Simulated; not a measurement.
# K4Au4S4, r2SCAN: a self-consistent calculation at fixed positions

Program: an electronic-structure code (development build), plane waves with its own PAW datasets. The cell is disordered. It was generated, and needn't be a real material.

## Input

Lengths are in Å, energies in eV and positions fractional. Keys for the starting density, mixing and convergence are left out.

```yaml
crystal:
  lattice:
    - [5.570344, -0.317884, -1.725695]
    - [-0.020901, 7.365574, -0.407634]
    - [0.011439, 0.547058, 8.230614]
  atoms:
    - { symbol: K, position: [0.938644, 0.96171, 0.681596] }
    - { symbol: K, position: [0.961652, 0.428495, 0.511397] }
    - { symbol: K, position: [0.139902, 0.041763, 0.310517] }
    - { symbol: K, position: [0.366809, 0.492127, 0.213189] }
    - { symbol: Au, position: [0.602622, 0.601171, 0.702044] }
    - { symbol: Au, position: [0.411125, 0.278026, 0.845949] }
    - { symbol: Au, position: [0.914249, 0.335939, 0.901848] }
    - { symbol: Au, position: [0.361357, 0.888706, 0.035403] }
    - { symbol: S, position: [0.473628, 0.943283, 0.7578] }
    - { symbol: S, position: [0.899767, 0.676987, 0.031691] }
    - { symbol: S, position: [0.247075, 0.60727, 0.839871] }
    - { symbol: S, position: [0.620035, 0.133334, 0.247732] }
kpoints:
  mp_grid: { grid: [3, 3, 3], shift: [0.0, 0.0, 0.5] }
magnetization:
  spin_polarized: false
scf:
  occupations: { method: fermi_dirac }
  lower_state_search: "off"
hamiltonian:
  pseudopotentials: { kind: paw }
  xc: r2scan
basis:
  ecutwfc: 500
```

## Result

- Free energy: -62449.3868 eV per cell, -5204.1156 eV per atom (its zero depends on the PAW datasets)
- Energy extrapolated to zero smearing: -62449.3010 eV per cell
- Valence electrons: 136
- k-points at the start of the run: 14
- Spin: not polarised

Electrons near each atom are the smooth valence density's integral over a sphere (radii in Å: K 1.40, Au 1.40, S 1.32). The spheres may overlap, only waves up to 11 Å⁻¹ are summed, and the values aren't ionic charges.

| Atom | Electrons |
|---|---|
| K 1 | 7.88 |
| K 2 | 7.85 |
| K 3 | 7.85 |
| K 4 | 7.87 |
| Au 5 | 17.74 |
| Au 6 | 17.70 |
| Au 7 | 17.70 |
| Au 8 | 17.72 |
| S 9 | 5.19 |
| S 10 | 5.08 |
| S 11 | 5.16 |
| S 12 | 5.21 |

Long-wave Fourier components of the smooth valence density, as the integral over the cell of the density times exp(-iG·r), in electrons:

| h k l | d, Å | Re | Im |
|---|---|---|---|
| 0 0 1 | 7.876 | 32.5 | 33.7 |
| 0 1 0 | 7.371 | -10.2 | -8.65 |
| 1 0 0 | 5.572 | -14.3 | -8.67 |
| 0 1 -1 | 5.385 | -1.03 | 13.1 |
| 0 1 1 | 5.379 | 7.17 | -21.8 |
| 1 0 -1 | 5.361 | 2.52 | -6.65 |
| 1 -1 0 | 4.531 | -3.28 | -4.22 |
| 1 -1 -1 | 4.414 | -22.1 | -16.7 |
| 1 1 0 | 4.363 | 1.22 | -24.1 |
| 1 1 -1 | 4.261 | -11.8 | -1.70 |
| 1 0 1 | 4.021 | -22.9 | -20.2 |
| 0 0 2 | 3.938 | -13.1 | 10.2 |
| 1 0 -2 | 3.790 | 13.4 | -11.1 |
| 0 2 0 | 3.685 | 8.03 | 14.7 |

This state isn't known to be the ground state.
